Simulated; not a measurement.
# FB, a composed functional: a self-consistent calculation at fixed positions

Program: an electronic-structure code (development build), plane waves with its own PAW datasets. The cell is a known structure type with other elements put in, at an estimated volume. It was generated, and needn't be a real material.

## Input

Lengths are in Å, energies in eV and positions fractional. Keys for the starting density, mixing and convergence are left out.

```yaml
crystal:
  lattice:
    - [0.0, 2.076743, 2.076743]
    - [2.076743, 0.0, 2.076743]
    - [2.076743, 2.076743, 0.0]
  atoms:
    - { symbol: F, position: [0.0, 0.0, 0.0] }
    - { symbol: B, position: [0.5, 0.5, 0.5] }
kpoints:
  mp_grid: { grid: [5, 5, 5], shift: [0, 0, 0] }
magnetization:
  spin_polarized: false
scf:
  occupations: { method: cold, width: 0.0519 }
hamiltonian:
  pseudopotentials: { kind: paw }
  xc:
    exchange: pbe
    correlation: pbe
    exx: { coeff: 0.326, omega: 0.154 }
basis:
  ecutwfc: 420
```

## Result

The hybrid ran on the mesh above. Its free energy and density were then corrected to a 7×7×7 mesh, by adding the change that a PBE run showed between the two meshes.

- Free energy: -958.3137 eV per cell, -479.1568 eV per atom (its zero depends on the PAW datasets)
- Valence electrons: 10
- k-points at the start of the run: 10
- Spin: not polarised

Electrons near each atom are the smooth valence density's integral over a sphere (radii in Å: F 0.96, B 1.15). The spheres may overlap, only waves up to 11 Å⁻¹ are summed, and the values aren't ionic charges.

| Atom | Electrons |
|---|---|
| F 1 | 6.73 |
| B 2 | 2.09 |

Long-wave Fourier components of the smooth valence density, as its integral over the cell times exp(-iG·r), in electrons:

| h k l | d, Å | Re | Im |
|---|---|---|---|
| 0 0 1 | 2.398 | 4.00 | 0.00 |
| 0 1 0 | 2.398 | 4.00 | 0.00 |
| 1 0 0 | 2.398 | 4.00 | 0.00 |
| 1 1 1 | 2.398 | 4.00 | 0.00 |
| 0 1 1 | 2.077 | 4.59 | 0.00 |
| 1 0 1 | 2.077 | 4.59 | 0.00 |
| 1 1 0 | 2.077 | 4.59 | 0.00 |
| 1 2 1 | 1.468 | 2.59 | 0.00 |
| 2 1 1 | 1.468 | 2.59 | 0.00 |
| 0 1 -1 | 1.468 | 2.59 | 0.00 |
| 1 0 -1 | 1.468 | 2.59 | 0.00 |
| 1 1 2 | 1.468 | 2.59 | 0.00 |
| 1 -1 0 | 1.468 | 2.59 | 0.00 |
| 0 1 2 | 1.252 | 1.87 | 0.00 |

This state isn't known to be the ground state.
